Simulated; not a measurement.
# VSe2Na, r2SCAN with spin-orbit coupling: a self-consistent calculation at fixed positions

Program: an electronic-structure code (development build), plane waves with its own PAW datasets. The cell is a known structure type with other elements put in, then strained and with its atoms displaced. It was generated, and needn't be a real material.

## Input

Lengths are in Å, energies in eV and positions fractional. Keys for the starting density, mixing and convergence are left out.

```yaml
crystal:
  lattice:
    - [1.690205, 3.031495, 0.008642]
    - [-1.761944, 3.072913, 0.012483]
    - [0.01587, -2.009258, 7.197724]
  atoms:
    - { symbol: V, position: [0.990538, 0.984206, 0.017564], spin: 2, spin_axis: [0.00212, -0.26887, 0.96317] }
    - { symbol: Se, position: [0.630624, 0.553814, 0.823334] }
    - { symbol: Na, position: [0.696443, 0.926282, 0.51994] }
    - { symbol: Se, position: [0.317016, 0.394247, 0.192696] }
kpoints:
  mp_grid: { grid: [6, 6, 3], shift: [0.5, 0.5, 0.5] }
magnetization:
  noncollinear: true
  spin_orbit: true
scf:
  occupations: { method: gaussian, width: 0.2015 }
hamiltonian:
  pseudopotentials: { kind: paw_fr }
  xc: r2scan
basis:
  ecutwfc: 500
```

## Result

- Free energy: -15357.9008 eV per cell, -3839.4752 eV per atom (its zero depends on the PAW datasets)
- Energy extrapolated to zero smearing: -15357.8845 eV per cell
- Valence electrons: 54
- k-points at the start of the run: 108
- Spin: spinor wavefunctions
- Total spin moment of the cell: about (0.0, -0.5, 1.9) μB

Electrons near each atom are the smooth valence density's integral over a sphere (radii in Å: V 1.40, Se 1.40, Na 1.40). The spheres may overlap, only waves up to 11 Å⁻¹ are summed, and the values aren't ionic charges. The spin moments are the program's own, under a smooth weight round each atom that overlaps its neighbours', so an atom can show some of a neighbour's spin and they needn't add up to the total.

| Atom | Electrons | Spin moment (x, y, z), μB |
|---|---|---|
| V 1 | 12.61 | 0.00, -0.46, 1.65 |
| Se 2 | 15.33 | 0.00, 0.00, -0.01 |
| Na 3 | 8.27 | 0.00, 0.00, 0.01 |
| Se 4 | 15.42 | 0.00, -0.01, 0.03 |

Long-wave Fourier components of the smooth valence density, as the integral over the cell of the density times exp(-iG·r), in electrons:

| h k l | d, Å | Re | Im |
|---|---|---|---|
| 0 0 1 | 7.205 | 15.4 | -0.85 |
| 0 0 2 | 3.602 | -0.61 | -2.13 |
| 1 1 -1 | 3.019 | -4.59 | -8.97 |
| 0 1 0 | 3.008 | -4.74 | 0.67 |
| 1 0 0 | 2.947 | -5.78 | 4.78 |
| 1 1 0 | 2.942 | 5.20 | 6.53 |
| 0 1 -1 | 2.918 | 4.49 | -1.54 |
| 1 0 -1 | 2.866 | 22.3 | -2.03 |
| 0 1 1 | 2.652 | -14.1 | -3.98 |
| 1 1 -2 | 2.649 | -12.7 | -0.58 |
| 1 0 1 | 2.607 | -10.5 | -8.76 |
| 1 1 1 | 2.501 | 28.4 | 0.49 |
| 0 1 -2 | 2.478 | 28.7 | 10.9 |
| 1 0 -2 | 2.448 | 21.4 | 11.9 |

A later search on this cell and these settings reached a state 1.4 meV per atom lower, so the state above isn't the ground state.
